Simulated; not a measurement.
# Co2C2O6, a composed functional: a self-consistent calculation at fixed positions

Program: an electronic-structure code (development build), plane waves with its own PAW datasets. The cell is a known structure type with other elements put in, at an estimated volume. It was generated, and needn't be a real material.

## Input

Lengths are in Å, energies in eV and positions fractional. Keys for the starting density, mixing and convergence are left out.

```yaml
crystal:
  lattice:
    - [4.573864, 0.0, 0.0]
    - [-2.286932, 3.961083, 0.0]
    - [-2.286932, 1.320358, 4.871373]
  atoms:
    - { symbol: Co, position: [0.0, 0.0, 0.0] }
    - { symbol: Co, position: [0.5, 0.5, 0.5] }
    - { symbol: C, position: [0.25, 0.75, 0.75] }
    - { symbol: C, position: [0.75, 0.25, 0.25] }
    - { symbol: O, position: [0.9701, 0.4701, 0.75] }
    - { symbol: O, position: [0.5299, 0.75, 0.75] }
    - { symbol: O, position: [0.25, 0.0299, 0.75] }
    - { symbol: O, position: [0.0299, 0.5299, 0.25] }
    - { symbol: O, position: [0.4701, 0.25, 0.25] }
    - { symbol: O, position: [0.75, 0.9701, 0.25] }
kpoints:
  mp_grid: { grid: [5, 5, 4], shift: [0.5, 0.5, 0.5] }
magnetization:
  spin_polarized: false
scf:
  occupations: { method: fermi_dirac, width: 0.1364 }
  lower_state_search: "off"
hamiltonian:
  pseudopotentials: { kind: paw }
  xc: { exchange: r2scan, correlation: pbe }
basis:
  ecutwfc: 500
```

## Result

- Free energy: -14172.9313 eV per cell, -1417.2931 eV per atom (its zero depends on the PAW datasets)
- Energy extrapolated to zero smearing: -14172.7037 eV per cell
- Valence electrons: 78
- k-points at the start of the run: 30
- Spin: not polarised

Electrons near each atom are the smooth valence density's integral over a sphere (radii in Å: Co 1.39, C 1.06, O 0.95). The spheres may overlap, only waves up to 11 Å⁻¹ are summed, and the values aren't ionic charges.

| Atom | Electrons |
|---|---|
| Co 1 | 16.65 |
| Co 2 | 16.65 |
| C 3 | 6.00 |
| C 4 | 6.00 |
| O 5 | 6.04 |
| O 6 | 6.04 |
| O 7 | 6.04 |
| O 8 | 6.04 |
| O 9 | 6.04 |
| O 10 | 6.04 |

Long-wave Fourier components of the smooth valence density, as its integral over the cell times exp(-iG·r), in electrons:

| h k l | d, Å | Re | Im |
|---|---|---|---|
| 0 1 1 | 3.482 | 16.1 | 0.00 |
| 1 -1 0 | 3.482 | 16.1 | 0.00 |
| 1 0 -1 | 3.482 | 16.1 | 0.00 |
| 0 1 -1 | 2.686 | 32.2 | 0.00 |
| 1 0 1 | 2.686 | 32.2 | 0.00 |
| 1 -1 -2 | 2.686 | 32.2 | 0.00 |
| 0 0 2 | 2.436 | -3.60 | 0.00 |
| 1 -2 -1 | 2.287 | 14.7 | 0.00 |
| 1 1 0 | 2.287 | 14.7 | 0.00 |
| 2 -1 -1 | 2.287 | 14.7 | 0.00 |
| 1 1 1 | 2.070 | 14.8 | 0.00 |
| 1 1 -1 | 2.070 | -14.8 | 0.00 |
| 1 -2 0 | 2.070 | 14.8 | 0.00 |
| 1 -2 -2 | 2.070 | -14.8 | 0.00 |

This state isn't known to be the ground state.
